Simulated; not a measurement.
# NaBr, PBE: a self-consistent calculation at fixed positions

Program: an electronic-structure code (development build), plane waves with its own PAW datasets. The cell matches entry 1010045 of the Crystallography Open Database, at 1.008 times its volume per atom.

## Input

Lengths are in Å, energies in eV and positions fractional. Keys for the starting density, mixing and convergence are left out.

```yaml
crystal:
  lattice:
    - [0.0, 2.988551, 2.988551]
    - [2.988551, 0.0, 2.988551]
    - [2.988551, 2.988551, 0.0]
  atoms:
    - { symbol: Na, position: [0.0, 0.0, 0.0] }
    - { symbol: Br, position: [0.5, 0.5, 0.5] }
kpoints:
  mp_grid: { grid: [5, 5, 5], shift: [0.0, 0.0, 0.0] }
magnetization:
  spin_polarized: false
scf:
  occupations: { method: fermi_dirac }
  lower_state_search: "off"
hamiltonian:
  pseudopotentials: { kind: paw }
  xc: pbe
basis:
  ecutwfc: 420
```

## Result

- Free energy: -4272.7606 eV per cell, -2136.3803 eV per atom (its zero depends on the PAW datasets)
- Energy extrapolated to zero smearing: -4272.7606 eV per cell
- Valence electrons: 16
- k-points at the start of the run: 10
- Spin: not polarised

Electrons near each atom are the smooth valence density's integral over a sphere (radii in Å: Na 1.40, Br 1.40). The spheres may overlap, only waves up to 11 Å⁻¹ are summed, and the values aren't ionic charges.

| Atom | Electrons |
|---|---|
| Na 1 | 8.22 |
| Br 2 | 6.12 |

Long-wave Fourier components of the smooth valence density, as its integral over the cell times exp(-iG·r), in electrons:

| h k l | d, Å | Re | Im |
|---|---|---|---|
| 0 1 0 | 3.451 | 3.34 | 0.00 |
| 1 0 0 | 3.451 | 3.34 | 0.00 |
| 1 1 1 | 3.451 | 3.34 | 0.00 |
| 0 0 1 | 3.451 | 3.34 | 0.00 |
| 0 1 1 | 2.989 | 9.50 | 0.00 |
| 1 0 1 | 2.989 | 9.50 | 0.00 |
| 1 1 0 | 2.989 | 9.50 | 0.00 |
| 0 1 -1 | 2.113 | 6.54 | 0.00 |
| 1 0 -1 | 2.113 | 6.54 | 0.00 |
| 1 1 2 | 2.113 | 6.54 | 0.00 |
| 1 2 1 | 2.113 | 6.54 | 0.00 |
| 1 -1 0 | 2.113 | 6.54 | 0.00 |
| 2 1 1 | 2.113 | 6.54 | 0.00 |
| 0 1 2 | 1.802 | 4.57 | 0.00 |

This state isn't known to be the ground state.
